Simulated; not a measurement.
# RbAu4P3, PBE: a self-consistent calculation at fixed positions

Program: an electronic-structure code (development build), plane waves with its own PAW datasets. The cell is a known structure type with other elements put in, at an estimated volume. It was generated, and needn't be a real material.

## Input

Lengths are in Å, energies in eV and positions fractional. Keys for the starting density, mixing and convergence are left out.

```yaml
crystal:
  lattice:
    - [4.239593, 0.0, 0.0]
    - [0.0, 4.239593, 0.0]
    - [0.0, 0.0, 10.516214]
  atoms:
    - { symbol: Rb, position: [0.0, 0.0, 0.5] }
    - { symbol: Au, position: [0.0, 0.5, 0.15773] }
    - { symbol: Au, position: [0.5, 0.0, 0.15773] }
    - { symbol: Au, position: [0.0, 0.5, 0.84227] }
    - { symbol: Au, position: [0.5, 0.0, 0.84227] }
    - { symbol: P, position: [0.5, 0.5, 0.28642] }
    - { symbol: P, position: [0.5, 0.5, 0.71358] }
    - { symbol: P, position: [0.0, 0.0, 0.0] }
kpoints:
  mp_grid: { grid: [4, 4, 2], shift: [0.5, 0.5, 0.0] }
magnetization:
  spin_polarized: false
scf:
  occupations: { method: fermi_dirac }
  lower_state_search: "off"
hamiltonian:
  pseudopotentials: { kind: paw }
  xc: pbe
basis:
  ecutwfc: 420
```

## Result

- Free energy: -58131.4887 eV per cell, -7266.4361 eV per atom (its zero depends on the PAW datasets)
- Energy extrapolated to zero smearing: -58131.3903 eV per cell
- Valence electrons: 100
- k-points at the start of the run: 6
- Spin: not polarised

Electrons near each atom are the smooth valence density's integral over a sphere (radii in Å: Rb 1.40, Au 1.40, P 1.39). The spheres may overlap, only waves up to 11 Å⁻¹ are summed, and the values aren't ionic charges.

| Atom | Electrons |
|---|---|
| Rb 1 | 7.44 |
| Au 2 | 17.87 |
| Au 3 | 17.87 |
| Au 4 | 17.87 |
| Au 5 | 17.87 |
| P 6 | 4.50 |
| P 7 | 4.50 |
| P 8 | 4.39 |

Long-wave Fourier components of the smooth valence density, as its integral over the cell times exp(-iG·r), in electrons:

| h k l | d, Å | Re | Im |
|---|---|---|---|
| 0 0 1 | 10.516 | 34.1 | 0.00 |
| 0 0 2 | 5.258 | -22.0 | 0.00 |
| 0 1 0 | 4.240 | 2.74 | 0.00 |
| 1 0 0 | 4.240 | 2.74 | 0.00 |
| 0 1 1 | 3.932 | -1.51 | 0.00 |
| 0 1 -1 | 3.932 | -1.51 | 0.00 |
| 1 0 1 | 3.932 | -1.51 | 0.00 |
| 1 0 -1 | 3.932 | -1.51 | 0.00 |
| 0 0 3 | 3.505 | -51.4 | 0.00 |
| 0 1 2 | 3.300 | 10.3 | 0.00 |
| 0 1 -2 | 3.300 | 10.3 | 0.00 |
| 1 0 2 | 3.300 | 10.3 | 0.00 |
| 1 0 -2 | 3.300 | 10.3 | 0.00 |
| 1 1 0 | 2.998 | -37.4 | 0.00 |

This state isn't known to be the ground state.
